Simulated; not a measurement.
# CoF3, PBE +U with spin-orbit coupling: a self-consistent calculation at fixed positions

Program: an electronic-structure code (development build), plane waves with its own PAW datasets. The cell is a known structure type with other elements put in, at an estimated volume. It was generated, and needn't be a real material.

## Input

Lengths are in Å, energies in eV and positions fractional. Keys for the starting density, mixing and convergence are left out.

```yaml
crystal:
  lattice:
    - [3.722777, 0.0, 0.0]
    - [0.0, 3.722777, 0.0]
    - [0.0, 0.0, 3.722777]
  atoms:
    - { symbol: Co, position: [0.0, 0.0, 0.0] }
    - { symbol: F, position: [0.5, 0.0, 0.0] }
    - { symbol: F, position: [0.0, 0.5, 0.0] }
    - { symbol: F, position: [0.0, 0.0, 0.5] }
kpoints:
  mp_grid: { grid: [5, 5, 5], shift: [0.5, 0.5, 0.5] }
magnetization:
  noncollinear: true
  spin_orbit: true
scf:
  occupations: { method: fermi_dirac, width: 0.0208 }
hamiltonian:
  pseudopotentials: { kind: paw_fr }
  xc: pbe
  hubbard:
    projectors: all-electron-ortho-atomic
    sites: [{ species: Co, l: d, u_eff: 3.45 }]
basis:
  ecutwfc: 420
```

## Result

- Free energy: -7547.9592 eV per cell, -1886.9898 eV per atom (its zero depends on the PAW datasets)
- Energy extrapolated to zero smearing: -7547.9592 eV per cell
- Valence electrons: 38
- k-points at the start of the run: 10
- Spin: spinor wavefunctions, with every site's spin moment under 0.01 μB

Electrons near each atom are the smooth valence density's integral over a sphere (radii in Å: Co 1.39, F 0.96). The spheres may overlap, only waves up to 11 Å⁻¹ are summed, and the values aren't ionic charges.

| Atom | Electrons |
|---|---|
| Co 1 | 17.69 |
| F 2 | 6.73 |
| F 3 | 6.73 |
| F 4 | 6.73 |

Eigenvalues of the Hubbard occupation matrices (spin and orbital together):

- Co 1 3d: 0.26 0.26 0.26 0.26 1.00 1.00 1.00 1.00 1.00 1.00

Long-wave Fourier components of the smooth valence density, as the integral over the cell of the density times exp(-iG·r), in electrons:

| h k l | d, Å | Re | Im |
|---|---|---|---|
| 0 0 1 | 3.723 | 19.3 | 0.00 |
| 0 1 0 | 3.723 | 19.3 | 0.00 |
| 1 0 0 | 3.723 | 19.3 | 0.00 |
| 0 1 1 | 2.632 | 6.38 | 0.00 |
| 0 1 -1 | 2.632 | 6.38 | 0.00 |
| 1 0 1 | 2.632 | 6.38 | 0.00 |
| 1 0 -1 | 2.632 | 6.38 | 0.00 |
| 1 1 0 | 2.632 | 6.38 | 0.00 |
| 1 -1 0 | 2.632 | 6.38 | 0.00 |
| 1 1 1 | 2.149 | -2.74 | 0.00 |
| 1 1 -1 | 2.149 | -2.74 | 0.00 |
| 1 -1 1 | 2.149 | -2.74 | 0.00 |
| 1 -1 -1 | 2.149 | -2.74 | 0.00 |
| 0 0 2 | 1.861 | 19.9 | 0.00 |

A later search on this cell and these settings reached a state 94 meV per atom lower, so the state above isn't the ground state.
